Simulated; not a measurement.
# Ti2O2, r2SCAN: a self-consistent calculation at fixed positions

Program: an electronic-structure code (development build), plane waves with its own PAW datasets. The cell is a known structure type with other elements put in, at an estimated volume. It was generated, and needn't be a real material.

## Input

Lengths are in Å, energies in eV and positions fractional. Keys for the starting density, mixing and convergence are left out.

```yaml
crystal:
  lattice:
    - [4.48611568, 2.24305784, 2.24305784]
    - [2.24305784, 4.48611568, 2.24305784]
    - [2.24305784, 2.24305784, 4.48611568]
  atoms:
    - { symbol: Ti, position: [0.0, 0.0, 0.0], spin: 2.0 }
    - { symbol: Ti, position: [0.5, 0.5, 0.5], spin: 2.0 }
    - { symbol: O, position: [0.25, 0.25, 0.25] }
    - { symbol: O, position: [0.75, 0.75, 0.75] }
kpoints:
  mp_grid: { grid: [7, 7, 7], shift: [0.0, 0.0, 0.0] }
magnetization:
  spin_polarized: true
scf:
  occupations: { method: fermi_dirac, width: 0.0995 }
hamiltonian:
  pseudopotentials: { kind: paw }
  xc: r2scan
basis:
  ecutwfc: 500
```

## Result

- Free energy: -6150.4626 eV per cell, -1537.6156 eV per atom (its zero depends on the PAW datasets)
- Energy extrapolated to zero smearing: -6150.4243 eV per cell
- Valence electrons: 36
- k-points at the start of the run: 172 (the crystal's symmetry wasn't imposed)
- Spin: collinear
- Total spin moment of the cell: about 0.0 μB

Electrons near each atom are the smooth valence density's integral over a sphere (radii in Å: Ti 1.40, O 0.95). The spheres may overlap, only waves up to 11 Å⁻¹ are summed, and the values aren't ionic charges. The spin moments are the program's own, from other spheres that don't overlap.

| Atom | Electrons | Spin moment, μB |
|---|---|---|
| Ti 1 | 10.97 | -1.12 |
| Ti 2 | 10.97 | 1.12 |
| O 3 | 5.73 | 0.00 |
| O 4 | 5.73 | 0.00 |

Long-wave Fourier components of the smooth valence density, as its integral over the cell times exp(-iG·r), in electrons:

| h k l | d, Å | Re | Im |
|---|---|---|---|
| 0 1 1 | 2.590 | 4.92 | 0.00 |
| 1 0 1 | 2.590 | 4.92 | 0.00 |
| 1 1 0 | 2.590 | 4.92 | 0.00 |
| 2 2 2 | 2.590 | 4.92 | 0.00 |
| 1 2 1 | 2.243 | 18.2 | 0.00 |
| 1 1 2 | 2.243 | 18.2 | 0.00 |
| 2 1 1 | 2.243 | 18.2 | 0.00 |
| 1 -1 0 | 1.586 | 10.8 | 0.00 |
| 2 3 3 | 1.586 | 10.8 | 0.00 |
| 0 1 -1 | 1.586 | 10.8 | 0.00 |
| 3 3 2 | 1.586 | 10.8 | 0.00 |
| 1 0 -1 | 1.586 | 10.8 | 0.00 |
| 3 2 3 | 1.586 | 10.8 | 0.00 |
| 1 3 2 | 1.353 | 1.96 | 0.00 |

This state isn't known to be the ground state.
